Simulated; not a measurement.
# Cs2PtCl4, a composed functional: a self-consistent calculation at fixed positions

Program: an electronic-structure code (development build), plane waves with its own PAW datasets. The cell is a known structure type with other elements put in, at an estimated volume. It was generated, and needn't be a real material.

## Input

Lengths are in Å, energies in eV and positions fractional. Keys for the starting density, mixing and convergence are left out.

```yaml
crystal:
  lattice:
    - [7.540893, 0.0, 0.0]
    - [0.0, 7.540893, 0.0]
    - [0.0, 0.0, 4.758131]
  atoms:
    - { symbol: Cs, position: [0.0, 0.5, 0.5] }
    - { symbol: Cs, position: [0.5, 0.0, 0.5] }
    - { symbol: Pt, position: [0.0, 0.0, 0.0] }
    - { symbol: Cl, position: [0.221, 0.221, 0.0] }
    - { symbol: Cl, position: [0.779, 0.221, 0.0] }
    - { symbol: Cl, position: [0.779, 0.779, 0.0] }
    - { symbol: Cl, position: [0.221, 0.779, 0.0] }
kpoints:
  mp_grid: { grid: [2, 2, 2], shift: [0, 0, 0] }
magnetization:
  spin_polarized: false
scf:
  occupations: { method: cold, width: 0.0117 }
hamiltonian:
  pseudopotentials: { kind: paw }
  xc: { preset: r2scan0, exx: 0.098 }
basis:
  ecutwfc: 500
```

## Result

The hybrid ran on the mesh above. Its free energy and density were then corrected to a 3×3×4 mesh, by adding the change that an r2SCAN run showed between the two meshes.

- Free energy: -28252.6632 eV per cell, -4036.0947 eV per atom (its zero depends on the PAW datasets)
- Valence electrons: 64
- k-points at the start of the run: 6
- Spin: not polarised

Electrons near each atom are the smooth valence density's integral over a sphere (radii in Å: Cs 1.40, Pt 1.40, Cl 1.28). The spheres may overlap, only waves up to 11 Å⁻¹ are summed, and the values aren't ionic charges.

| Atom | Electrons |
|---|---|
| Cs 1 | 6.68 |
| Cs 2 | 6.68 |
| Pt 3 | 16.96 |
| Cl 4 | 6.25 |
| Cl 5 | 6.25 |
| Cl 6 | 6.25 |
| Cl 7 | 6.25 |

Long-wave Fourier components of the smooth valence density, as the integral over the cell of the density times exp(-iG·r), in electrons:

| h k l | d, Å | Re | Im |
|---|---|---|---|
| 0 1 0 | 7.541 | 21.1 | 0.00 |
| 1 0 0 | 7.541 | 21.1 | 0.00 |
| 1 1 0 | 5.332 | 3.65 | 0.00 |
| 1 -1 0 | 5.332 | 3.65 | 0.00 |
| 0 0 1 | 4.758 | 24.9 | 0.00 |
| 0 1 1 | 4.024 | 16.7 | 0.00 |
| 0 1 -1 | 4.024 | 16.7 | 0.00 |
| 1 0 1 | 4.024 | 16.7 | 0.00 |
| 1 0 -1 | 4.024 | 16.7 | 0.00 |
| 0 2 0 | 3.770 | 4.45 | 0.00 |
| 2 0 0 | 3.770 | 4.45 | 0.00 |
| 1 1 1 | 3.550 | 20.8 | 0.00 |
| 1 1 -1 | 3.550 | 20.8 | 0.00 |
| 1 -1 1 | 3.550 | 20.8 | 0.00 |

This state isn't known to be the ground state.
